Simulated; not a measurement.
# Li4Te2O6, PBE: a self-consistent calculation at fixed positions

Program: an electronic-structure code (development build), plane waves with its own PAW datasets. The cell is strained, with displaced atoms. It was generated, and needn't be a real material.

## Input

Lengths are in Å, energies in eV and positions fractional. Keys for the starting density, mixing and convergence are left out.

```yaml
crystal:
  lattice:
    - [5.370036, -0.04924, -0.128821]
    - [2.731533, -4.907867, -0.11967]
    - [1.743258, -0.170678, -13.970389]
  atoms:
    - { symbol: Li, position: [0.918441, 0.724674, 0.058375] }
    - { symbol: Li, position: [0.375849, 0.645757, 0.943004] }
    - { symbol: Li, position: [0.038898, 0.280055, 0.94175] }
    - { symbol: Li, position: [0.620134, 0.400158, 0.06277] }
    - { symbol: Te, position: [0.253279, 0.006219, 0.156962] }
    - { symbol: Te, position: [0.786895, 0.957105, 0.832497] }
    - { symbol: O, position: [0.314163, 0.72696, 0.086602] }
    - { symbol: O, position: [0.005505, 0.710883, 0.922326] }
    - { symbol: O, position: [0.610865, 0.31888, 0.923282] }
    - { symbol: O, position: [0.019615, 0.284902, 0.088314] }
    - { symbol: O, position: [0.635684, 0.985045, 0.126022] }
    - { symbol: O, position: [0.331882, 0.013501, 0.874502] }
kpoints:
  mp_grid: { grid: [4, 4, 2], shift: [0.0, 0.0, 0.5] }
magnetization:
  spin_polarized: false
scf:
  occupations: { method: fermi_dirac, width: 0.0837 }
  lower_state_search: "off"
hamiltonian:
  pseudopotentials: { kind: paw }
  xc: pbe
basis:
  ecutwfc: 420
```

## Result

- Free energy: -18184.3480 eV per cell, -1515.3623 eV per atom (its zero depends on the PAW datasets)
- Energy extrapolated to zero smearing: -18184.3479 eV per cell
- Valence electrons: 80
- k-points at the start of the run: 16
- Spin: not polarised

Electrons near each atom are the smooth valence density's integral over a sphere (radii in Å: Li 1.40, Te 1.40, O 0.95). The spheres may overlap, only waves up to 11 Å⁻¹ are summed, and the values aren't ionic charges.

| Atom | Electrons |
|---|---|
| Li 1 | 3.78 |
| Li 2 | 4.28 |
| Li 3 | 3.43 |
| Li 4 | 3.59 |
| Te 5 | 15.07 |
| Te 6 | 14.10 |
| O 7 | 5.83 |
| O 8 | 5.73 |
| O 9 | 5.57 |
| O 10 | 5.83 |
| O 11 | 5.65 |
| O 12 | 5.49 |

Long-wave Fourier components of the smooth valence density, as its integral over the cell times exp(-iG·r), in electrons:

| h k l | d, Å | Re | Im |
|---|---|---|---|
| 0 0 1 | 13.922 | 56.1 | -0.33 |
| 0 0 2 | 6.961 | 6.75 | -1.71 |
| 0 1 0 | 4.882 | 25.8 | 3.70 |
| 1 1 0 | 4.697 | 1.15 | -0.54 |
| 1 1 1 | 4.653 | -17.6 | 0.14 |
| 0 0 3 | 4.641 | -27.6 | -2.46 |
| 0 1 1 | 4.639 | 9.38 | 1.66 |
| 1 0 0 | 4.636 | 1.52 | -2.90 |
| 0 1 -1 | 4.575 | 13.6 | 2.63 |
| 1 0 1 | 4.563 | -15.1 | -0.58 |
| 1 1 -1 | 4.272 | 22.1 | -1.69 |
| 1 0 -1 | 4.251 | 17.2 | -4.80 |
| 1 1 2 | 4.176 | -16.0 | 0.85 |
| 1 0 2 | 4.088 | -14.2 | 0.12 |

This state isn't known to be the ground state.
